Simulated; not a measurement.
# S4Th4, a composed functional: a self-consistent calculation at fixed positions

Program: an electronic-structure code (development build), plane waves with its own PAW datasets. The cell is strained, with displaced atoms. It was generated, and needn't be a real material.

## Input

Lengths are in Å, energies in eV and positions fractional. Keys for the starting density, mixing and convergence are left out.

```yaml
crystal:
  lattice:
    - [-3.081518, 5.803547, 2.827537]
    - [2.918004, -3.077386, 5.842784]
    - [2.854552, 2.833419, -0.090258]
  atoms:
    - { symbol: S, position: [0.992832, 0.98391, 0.97063] }
    - { symbol: S, position: [0.994188, 0.51216, 0.46117] }
    - { symbol: S, position: [0.481403, 0.719947, 0.772277] }
    - { symbol: S, position: [0.469255, 0.247915, 0.30051] }
    - { symbol: Th, position: [0.227425, 0.362446, 0.806389] }
    - { symbol: Th, position: [0.237656, 0.872009, 0.353816] }
    - { symbol: Th, position: [0.790443, 0.163684, 0.51666] }
    - { symbol: Th, position: [0.757572, 0.615187, 0.180462] }
kpoints:
  mp_grid: { grid: [2, 2, 3], shift: [0, 0, 0] }
magnetization:
  spin_polarized: false
scf:
  occupations: { method: fermi_dirac }
hamiltonian:
  pseudopotentials: { kind: paw }
  xc: { exchange: pbe, correlation: pbe, exx: { coeff: 0.136 } }
basis:
  ecutwfc: 420
```

## Result

The hybrid ran on the mesh above. Its free energy and density were then corrected to a 3×3×5 mesh, by adding the change that a PBE run showed between the two meshes.

- Free energy: -56554.4252 eV per cell, -7069.3031 eV per atom (its zero depends on the PAW datasets)
- Valence electrons: 72
- k-points at the start of the run: 8
- Spin: not polarised

Electrons near each atom are the smooth valence density's integral over a sphere (radii in Å: S 1.32, Th 1.40). The spheres may overlap, only waves up to 11 Å⁻¹ are summed, and the values aren't ionic charges.

| Atom | Electrons |
|---|---|
| S 1 | 5.57 |
| S 2 | 5.77 |
| S 3 | 5.44 |
| S 4 | 5.57 |
| Th 5 | 8.64 |
| Th 6 | 8.55 |
| Th 7 | 8.60 |
| Th 8 | 8.63 |

Long-wave Fourier components of the smooth valence density, as its integral over the cell times exp(-iG·r), in electrons:

| h k l | d, Å | Re | Im |
|---|---|---|---|
| 0 1 0 | 7.072 | -2.78 | -1.46 |
| 1 0 0 | 6.776 | 5.08 | -1.37 |
| 1 -1 0 | 5.465 | 0.59 | -1.25 |
| 1 1 0 | 4.469 | 1.67 | -2.94 |
| 0 0 1 | 3.887 | -5.55 | -3.99 |
| 1 0 1 | 3.820 | 4.58 | -1.51 |
| 0 2 0 | 3.536 | -2.75 | -0.55 |
| 1 -1 1 | 3.497 | -2.72 | 3.74 |
| 0 1 1 | 3.437 | 2.43 | 2.33 |
| 1 -2 0 | 3.426 | -6.52 | -0.61 |
| 2 0 0 | 3.388 | -5.74 | 3.26 |
| 0 1 -1 | 3.377 | -4.10 | 4.94 |
| 2 -1 0 | 3.323 | -1.04 | -0.08 |
| 1 1 1 | 3.239 | -4.49 | -1.29 |

This state isn't known to be the ground state.
